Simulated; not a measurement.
# Na4C4, PBE: a self-consistent calculation at fixed positions

Program: an electronic-structure code (development build), plane waves with its own PAW datasets. The cell is strained, with displaced atoms. It was generated, and needn't be a real material.

## Input

Lengths are in Å, energies in eV and positions fractional. Keys for the starting density, mixing and convergence are left out.

```yaml
crystal:
  lattice:
    - [-1.970958, 3.119524, 2.670269]
    - [4.104273, 0.054996, 5.401463]
    - [2.093906, 3.225469, -2.700542]
  atoms:
    - { symbol: Na, position: [0.239973, 0.001613, 0.245238] }
    - { symbol: Na, position: [0.735794, 0.500998, 0.745328] }
    - { symbol: Na, position: [0.750563, 0.000432, 0.744794] }
    - { symbol: Na, position: [0.245945, 0.503068, 0.250112] }
    - { symbol: C, position: [0.199283, 0.195372, 0.804406] }
    - { symbol: C, position: [0.707069, 0.685362, 0.28865] }
    - { symbol: C, position: [0.30422, 0.310883, 0.70738] }
    - { symbol: C, position: [0.812904, 0.79944, 0.193953] }
kpoints:
  mp_grid: { grid: [4, 3, 4], shift: [0.5, 0.5, 0.5] }
magnetization:
  spin_polarized: false
scf:
  occupations: { method: fermi_dirac }
  lower_state_search: "off"
hamiltonian:
  pseudopotentials: { kind: paw }
  xc: pbe
basis:
  ecutwfc: 420
```

## Result

- Free energy: -6946.6879 eV per cell, -868.3360 eV per atom (its zero depends on the PAW datasets)
- Energy extrapolated to zero smearing: -6946.6879 eV per cell
- Valence electrons: 52
- k-points at the start of the run: 24
- Spin: not polarised

Electrons near each atom are the smooth valence density's integral over a sphere (radii in Å: Na 1.40, C 1.06). The spheres may overlap, only waves up to 11 Å⁻¹ are summed, and the values aren't ionic charges.

| Atom | Electrons |
|---|---|
| Na 1 | 8.30 |
| Na 2 | 8.32 |
| Na 3 | 8.30 |
| Na 4 | 8.34 |
| C 5 | 4.44 |
| C 6 | 4.48 |
| C 7 | 4.44 |
| C 8 | 4.48 |

Long-wave Fourier components of the smooth valence density, as its integral over the cell times exp(-iG·r), in electrons:

| h k l | d, Å | Re | Im |
|---|---|---|---|
| 0 1 0 | 6.531 | -0.48 | 0.11 |
| 0 0 1 | 4.619 | 0.35 | -0.02 |
| 1 0 0 | 4.452 | 0.35 | -0.03 |
| 0 1 -1 | 4.125 | -9.67 | -0.06 |
| 1 1 0 | 4.085 | -8.50 | 0.26 |
| 0 1 1 | 3.495 | 11.6 | 0.26 |
| 1 -1 0 | 3.373 | 11.9 | -0.54 |
| 1 1 -1 | 3.277 | -0.20 | -0.56 |
| 0 2 0 | 3.265 | 19.9 | -0.75 |
| 1 0 -1 | 3.241 | 19.2 | 0.95 |
| 1 0 1 | 3.171 | -16.7 | -2.10 |
| 1 2 0 | 2.933 | -0.08 | -0.05 |
| 0 2 -1 | 2.916 | 0.14 | -0.07 |
| 1 1 1 | 2.881 | -0.47 | 0.06 |

This state isn't known to be the ground state.
